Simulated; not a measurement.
# Na8F7O, r2SCAN: a self-consistent calculation at fixed positions

Program: an electronic-structure code (development build), plane waves with its own PAW datasets. The cell is a crystal's, with a point defect. It was generated, and needn't be a real material.

## Input

Lengths are in Å, energies in eV and positions fractional. Keys for the starting density, mixing and convergence are left out.

```yaml
crystal:
  lattice:
    - [0.0, 4.62557027, 4.62557027]
    - [4.62557027, 0.0, 4.62557027]
    - [4.62557027, 4.62557027, 0.0]
  atoms:
    - { symbol: Na, position: [0.0, 0.0, 0.0] }
    - { symbol: Na, position: [0.0, 0.0, 0.5] }
    - { symbol: Na, position: [0.0, 0.5, 0.0] }
    - { symbol: Na, position: [0.0, 0.5, 0.5] }
    - { symbol: Na, position: [0.5, 0.0, 0.0] }
    - { symbol: Na, position: [0.5, 0.0, 0.5] }
    - { symbol: Na, position: [0.5, 0.5, 0.0] }
    - { symbol: Na, position: [0.5, 0.5, 0.5] }
    - { symbol: F, position: [0.25, 0.25, 0.25] }
    - { symbol: F, position: [0.25, 0.25, 0.75] }
    - { symbol: F, position: [0.25, 0.75, 0.25] }
    - { symbol: F, position: [0.25, 0.75, 0.75] }
    - { symbol: F, position: [0.75, 0.25, 0.25] }
    - { symbol: F, position: [0.75, 0.25, 0.75] }
    - { symbol: F, position: [0.75, 0.75, 0.25] }
    - { symbol: O, position: [0.75, 0.75, 0.75], spin: 1.0 }
kpoints:
  mp_grid: { grid: [4, 4, 4], shift: [0.0, 0.0, 0.0] }
magnetization:
  spin_polarized: true
scf:
  occupations: { method: fermi_dirac }
hamiltonian:
  pseudopotentials: { kind: paw }
  xc: r2scan
basis:
  ecutwfc: 500
```

## Result

- Free energy: -18165.6958 eV per cell, -1135.3560 eV per atom (its zero depends on the PAW datasets)
- Energy extrapolated to zero smearing: -18165.6957 eV per cell
- Valence electrons: 127
- k-points at the start of the run: 36 (the crystal's symmetry wasn't imposed)
- Spin: collinear
- Total spin moment of the cell: about 1.0 μB

Electrons near each atom are the smooth valence density's integral over a sphere (radii in Å: Na 1.40, F 0.96, O 0.95). The spheres may overlap, only waves up to 11 Å⁻¹ are summed, and the values aren't ionic charges. The spin moments are the program's own, from other spheres that don't overlap.

| Atom | Electrons | Spin moment, μB |
|---|---|---|
| Na 1 | 8.45 | 0.00 |
| Na 2 | 8.48 | 0.00 |
| Na 3 | 8.48 | 0.00 |
| Na 4 | 8.44 | 0.01 |
| Na 5 | 8.44 | 0.01 |
| Na 6 | 8.48 | 0.00 |
| Na 7 | 8.48 | 0.00 |
| Na 8 | 8.45 | 0.00 |
| F 9 | 6.75 | 0.00 |
| F 10 | 6.75 | 0.01 |
| F 11 | 6.75 | 0.01 |
| F 12 | 6.75 | 0.00 |
| F 13 | 6.75 | 0.00 |
| F 14 | 6.75 | 0.01 |
| F 15 | 6.75 | 0.01 |
| O 16 | 5.45 | 0.86 |

Long-wave Fourier components of the smooth valence density, as its integral over the cell times exp(-iG·r), in electrons:

| h k l | d, Å | Re | Im |
|---|---|---|---|
| 0 0 1 | 5.341 | 0.00 | -1.06 |
| 0 1 0 | 5.341 | 0.00 | -1.06 |
| 1 0 0 | 5.341 | 0.00 | -1.06 |
| 1 1 1 | 5.341 | 0.00 | 1.06 |
| 0 1 1 | 4.626 | 0.94 | 0.00 |
| 1 0 1 | 4.626 | 1.14 | 0.00 |
| 1 1 0 | 4.626 | 1.14 | 0.00 |
| 0 1 -1 | 3.271 | -1.21 | 0.00 |
| 1 0 -1 | 3.271 | -1.06 | 0.00 |
| 1 1 2 | 3.271 | -1.06 | 0.00 |
| 1 -1 0 | 3.271 | -1.06 | 0.00 |
| 1 2 1 | 3.271 | -1.06 | 0.00 |
| 2 1 1 | 3.271 | -1.21 | 0.00 |
| 0 1 2 | 2.789 | 0.00 | 0.94 |

This state isn't known to be the ground state.
